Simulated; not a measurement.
# F8K2Au2, r2SCAN: a self-consistent calculation at fixed positions

Program: an electronic-structure code (development build), plane waves with its own PAW datasets. The cell is a slab in vacuum. It was generated, and needn't be a real material.

## Input

Lengths are in Å, energies in eV and positions fractional. Keys for the starting density, mixing and convergence are left out.

```yaml
crystal:
  lattice:
    - [7.101413, 0.0, 0.0]
    - [0.204174, -8.526775, 0.0]
    - [0.0, 0.0, 12.26294]
  atoms:
    - { symbol: F, position: [0.595343, 0.224973, 0.245415] }
    - { symbol: F, position: [0.461599, 0.567179, 0.166808] }
    - { symbol: F, position: [0.588342, 0.895278, 0.243058] }
    - { symbol: F, position: [0.335068, 0.082741, 0.071837] }
    - { symbol: F, position: [0.04461, 0.062879, 0.199769] }
    - { symbol: F, position: [0.912826, 0.415718, 0.102293] }
    - { symbol: F, position: [0.775906, 0.094641, 0.017744] }
    - { symbol: F, position: [0.93252, 0.724433, 0.111023] }
    - { symbol: K, position: [0.56302, 0.326227, 0.037418] }
    - { symbol: K, position: [0.55149, 0.826079, 0.044009] }
    - { symbol: Au, position: [0.05596, 0.597232, 0.029148] }
    - { symbol: Au, position: [0.070356, 0.069661, 0.033676] }
kpoints:
  mp_grid: { grid: [3, 2, 1], shift: [0.5, 0.5, 0.0] }
magnetization:
  spin_polarized: false
scf:
  occupations: { method: cold, width: 0.0448 }
  lower_state_search: "off"
hamiltonian:
  pseudopotentials: { kind: paw }
  xc: r2scan
basis:
  ecutwfc: 500
```

## Result

- Free energy: -35875.0275 eV per cell, -2989.5856 eV per atom (its zero depends on the PAW datasets)
- Energy extrapolated to zero smearing: -35875.0218 eV per cell
- Valence electrons: 112
- k-points at the start of the run: 3
- Spin: not polarised

Electrons near each atom are the smooth valence density's integral over a sphere (radii in Å: F 0.96, K 1.40, Au 1.40). The spheres may overlap, only waves up to 11 Å⁻¹ are summed, and the values aren't ionic charges.

| Atom | Electrons |
|---|---|
| F 1 | 6.42 |
| F 2 | 6.53 |
| F 3 | 6.44 |
| F 4 | 6.69 |
| F 5 | 6.53 |
| F 6 | 6.61 |
| F 7 | 6.66 |
| F 8 | 6.84 |
| K 9 | 7.83 |
| K 10 | 7.82 |
| Au 11 | 18.21 |
| Au 12 | 17.71 |

Long-wave Fourier components of the smooth valence density, as its integral over the cell times exp(-iG·r), in electrons:

| h k l | d, Å | Re | Im |
|---|---|---|---|
| 0 0 1 | 12.263 | 81.9 | -51.1 |
| 0 1 0 | 8.527 | 12.8 | -3.80 |
| 1 0 0 | 7.099 | 14.9 | 3.59 |
| 0 1 1 | 7.001 | 4.07 | -8.13 |
| 0 1 -1 | 7.001 | 7.59 | 5.29 |
| 1 0 1 | 6.144 | 26.9 | 0.48 |
| 1 0 -1 | 6.144 | 16.9 | -4.70 |
| 0 0 2 | 6.131 | 34.8 | -50.5 |
| 1 1 0 | 5.521 | 1.47 | 1.64 |
| 1 -1 0 | 5.393 | -2.95 | -5.03 |
| 1 1 1 | 5.035 | -0.87 | -0.77 |
| 1 1 -1 | 5.035 | 1.20 | 1.16 |
| 0 1 2 | 4.978 | 1.45 | 0.42 |
| 0 1 -2 | 4.978 | -1.57 | -0.82 |

This state isn't known to be the ground state.
